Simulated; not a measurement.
# V4C2O6, PBE: a self-consistent calculation at fixed positions

Program: an electronic-structure code (development build), plane waves with its own PAW datasets. The cell is a known structure type with other elements put in, at an estimated volume. It was generated, and needn't be a real material.

## Input

Lengths are in Å, energies in eV and positions fractional. Keys for the starting density, mixing and convergence are left out.

```yaml
crystal:
  lattice:
    - [4.091598, 2.406254, 0.0]
    - [4.091598, -2.406254, 0.0]
    - [1.090382, 0.0, -5.446948]
  atoms:
    - { symbol: V, position: [0.0, 0.0, 0.0] }
    - { symbol: V, position: [0.0, 0.0, 0.5] }
    - { symbol: V, position: [0.67047, 0.67047, 0.2522] }
    - { symbol: V, position: [0.32953, 0.32953, 0.7478] }
    - { symbol: C, position: [0.6645, 0.6645, 0.7503] }
    - { symbol: C, position: [0.3355, 0.3355, 0.2497] }
    - { symbol: O, position: [0.3967, 0.8079, 0.7141] }
    - { symbol: O, position: [0.1921, 0.6033, 0.2859] }
    - { symbol: O, position: [0.6033, 0.1921, 0.2859] }
    - { symbol: O, position: [0.8079, 0.3967, 0.7141] }
    - { symbol: O, position: [0.7894, 0.7894, 0.8219] }
    - { symbol: O, position: [0.2106, 0.2106, 0.1781] }
kpoints:
  mp_grid: { grid: [4, 4, 4], shift: [0.5, 0.5, 0.5] }
magnetization:
  spin_polarized: false
scf:
  occupations: { method: fermi_dirac }
  lower_state_search: "off"
hamiltonian:
  pseudopotentials: { kind: paw }
  xc: pbe
basis:
  ecutwfc: 420
```

## Result

- Free energy: -15537.6102 eV per cell, -1294.8008 eV per atom (its zero depends on the PAW datasets)
- Energy extrapolated to zero smearing: -15537.3752 eV per cell
- Valence electrons: 96
- k-points at the start of the run: 20
- Spin: not polarised

Electrons near each atom are the smooth valence density's integral over a sphere (radii in Å: V 1.40, C 1.06, O 0.95). The spheres may overlap, only waves up to 11 Å⁻¹ are summed, and the values aren't ionic charges.

| Atom | Electrons |
|---|---|
| V 1 | 12.49 |
| V 2 | 12.50 |
| V 3 | 12.03 |
| V 4 | 12.03 |
| C 5 | 7.91 |
| C 6 | 7.91 |
| O 7 | 6.28 |
| O 8 | 6.28 |
| O 9 | 6.28 |
| O 10 | 6.28 |
| O 11 | 6.23 |
| O 12 | 6.23 |

Long-wave Fourier components of the smooth valence density, as its integral over the cell times exp(-iG·r), in electrons:

| h k l | d, Å | Re | Im |
|---|---|---|---|
| 0 0 1 | 5.447 | -0.40 | 0.00 |
| 0 1 0 | 4.127 | 5.69 | 0.00 |
| 1 0 0 | 4.127 | 5.69 | 0.00 |
| 1 1 0 | 4.012 | 3.36 | 0.00 |
| 1 1 1 | 3.584 | -2.31 | 0.00 |
| 0 1 1 | 3.462 | 2.77 | 0.00 |
| 1 0 1 | 3.462 | 2.77 | 0.00 |
| 0 1 -1 | 3.140 | 1.27 | 0.00 |
| 1 0 -1 | 3.140 | 1.27 | 0.00 |
| 1 1 -1 | 2.964 | -6.58 | 0.00 |
| 0 0 2 | 2.724 | -23.5 | 0.00 |
| 1 1 2 | 2.492 | 15.5 | 0.00 |
| 1 -1 0 | 2.406 | 26.0 | 0.00 |
| 0 1 2 | 2.387 | 19.3 | 0.00 |

This state isn't known to be the ground state.
